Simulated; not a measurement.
# F6KTl2Mo, PBE: a self-consistent calculation at fixed positions

Program: an electronic-structure code (development build), plane waves with its own PAW datasets. The cell is disordered. It was generated, and needn't be a real material.

## Input

Lengths are in Å, energies in eV and positions fractional. Keys for the starting density, mixing and convergence are left out.

```yaml
crystal:
  lattice:
    - [5.49665, -0.329634, -0.160651]
    - [-0.271436, 5.801697, 1.119455]
    - [-1.463679, 0.651216, 6.633334]
  atoms:
    - { symbol: F, position: [0.004526, 0.2687, 0.743858] }
    - { symbol: F, position: [0.208788, 0.415796, 0.956056] }
    - { symbol: F, position: [0.860547, 0.175056, 0.249607] }
    - { symbol: F, position: [0.091209, 0.17515, 0.517995] }
    - { symbol: F, position: [0.8246, 0.969575, 0.627333] }
    - { symbol: F, position: [0.646262, 0.440446, 0.095523] }
    - { symbol: K, position: [0.516603, 0.512263, 0.631354] }
    - { symbol: Tl, position: [0.39338, 0.108601, 0.303478] }
    - { symbol: Tl, position: [0.922407, 0.742348, 0.266411] }
    - { symbol: Mo, position: [0.264046, 0.879272, 0.902224] }
kpoints:
  mp_grid: { grid: [4, 3, 3], shift: [0.0, 0.5, 0.5] }
magnetization:
  spin_polarized: false
scf:
  occupations: { method: fermi_dirac, width: 0.0279 }
  lower_state_search: "off"
hamiltonian:
  pseudopotentials: { kind: paw }
  xc: pbe
basis:
  ecutwfc: 420
```

## Result

- Free energy: -34219.1832 eV per cell, -3421.9183 eV per atom (its zero depends on the PAW datasets)
- Energy extrapolated to zero smearing: -34219.1545 eV per cell
- Valence electrons: 91
- k-points at the start of the run: 19
- Spin: not polarised

Electrons near each atom are the smooth valence density's integral over a sphere (radii in Å: F 0.96, K 1.40, Tl 1.40, Mo 1.40). The spheres may overlap, only waves up to 11 Å⁻¹ are summed, and the values aren't ionic charges.

| Atom | Electrons |
|---|---|
| F 1 | 6.53 |
| F 2 | 6.55 |
| F 3 | 6.57 |
| F 4 | 6.54 |
| F 5 | 6.58 |
| F 6 | 6.58 |
| K 7 | 7.80 |
| Tl 8 | 11.10 |
| Tl 9 | 11.12 |
| Mo 10 | 11.89 |

Long-wave Fourier components of the smooth valence density, as its integral over the cell times exp(-iG·r), in electrons:

| h k l | d, Å | Re | Im |
|---|---|---|---|
| 0 0 1 | 6.365 | 0.31 | -5.26 |
| 0 1 0 | 5.660 | 8.54 | -10.6 |
| 1 0 0 | 5.332 | 9.98 | -5.74 |
| 0 1 1 | 4.945 | -9.94 | 2.32 |
| 1 0 -1 | 4.639 | -13.9 | -10.5 |
| 1 -1 -1 | 4.086 | 6.93 | -10.6 |
| 1 -1 0 | 3.965 | 10.2 | -3.26 |
| 1 1 0 | 3.803 | 5.75 | -7.32 |
| 0 1 -1 | 3.756 | -8.54 | 9.18 |
| 1 0 1 | 3.695 | 5.35 | -7.54 |
| 1 1 1 | 3.293 | 12.5 | 6.60 |
| 1 1 -1 | 3.237 | -5.69 | -10.3 |
| 0 0 2 | 3.183 | -9.70 | -1.45 |
| 0 1 2 | 3.163 | -11.7 | 11.1 |

This state isn't known to be the ground state.
